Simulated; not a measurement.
# Hg2GeZnSe4, PBE: a self-consistent calculation at fixed positions

Program: an electronic-structure code (development build), plane waves with its own PAW datasets. The cell is a known structure type with other elements put in, then strained and with its atoms displaced. It was generated, and needn't be a real material.

## Input

Lengths are in Å, energies in eV and positions fractional. Keys for the starting density, mixing and convergence are left out.

```yaml
crystal:
  lattice:
    - [-0.061169, 5.578883, 0.14204]
    - [6.125205, -0.061169, 0.0024]
    - [3.029656, 2.619034, -5.524709]
  atoms:
    - { symbol: Hg, position: [0.206476, 0.730027, 0.49864] }
    - { symbol: Hg, position: [0.714795, 0.235468, 0.514833] }
    - { symbol: Ge, position: [0.517753, 0.481886, 0.0328] }
    - { symbol: Zn, position: [0.982013, 0.006834, 0.009987] }
    - { symbol: Se, position: [0.413132, 0.400737, 0.702835] }
    - { symbol: Se, position: [0.609235, 0.140723, 0.261299] }
    - { symbol: Se, position: [0.861815, 0.868393, 0.757309] }
    - { symbol: Se, position: [0.166927, 0.646138, 0.229284] }
kpoints:
  mp_grid: { grid: [4, 4, 3], shift: [0.5, 0.0, 0.5] }
magnetization:
  spin_polarized: false
scf:
  occupations: { method: fermi_dirac }
  lower_state_search: "off"
hamiltonian:
  pseudopotentials: { kind: paw }
  xc: pbe
basis:
  ecutwfc: 420
```

## Result

- Free energy: -57114.5473 eV per cell, -7139.3184 eV per atom (its zero depends on the PAW datasets)
- Energy extrapolated to zero smearing: -57114.5193 eV per cell
- Valence electrons: 130
- k-points at the start of the run: 24
- Spin: not polarised

Electrons near each atom are the smooth valence density's integral over a sphere (radii in Å: Hg 1.40, Ge 1.40, Zn 1.40, Se 1.40). The spheres may overlap, only waves up to 11 Å⁻¹ are summed, and the values aren't ionic charges.

| Atom | Electrons |
|---|---|
| Hg 1 | 18.97 |
| Hg 2 | 18.99 |
| Ge 3 | 13.11 |
| Zn 4 | 11.10 |
| Se 5 | 15.32 |
| Se 6 | 15.47 |
| Se 7 | 15.21 |
| Se 8 | 15.46 |

Long-wave Fourier components of the smooth valence density, as its integral over the cell times exp(-iG·r), in electrons:

| h k l | d, Å | Re | Im |
|---|---|---|---|
| 0 0 1 | 5.592 | -14.4 | -2.16 |
| 0 1 0 | 5.375 | -3.68 | 0.55 |
| 0 1 1 | 5.368 | 0.49 | 3.41 |
| 1 0 0 | 5.091 | -7.43 | 2.79 |
| 1 0 1 | 4.890 | -4.79 | 5.42 |
| 1 -1 0 | 4.165 | -9.57 | -6.58 |
| 1 1 1 | 4.079 | -8.63 | -15.4 |
| 1 -1 -1 | 3.401 | 42.7 | -38.7 |
| 1 1 0 | 3.357 | 52.1 | 54.8 |
| 1 -1 1 | 3.283 | 40.6 | 45.0 |
| 1 1 2 | 3.237 | 42.5 | -42.6 |
| 0 1 -1 | 3.187 | 1.81 | 2.50 |
| 0 1 2 | 3.182 | -5.47 | 7.19 |
| 1 0 -1 | 3.173 | 9.23 | -0.07 |

This state isn't known to be the ground state.
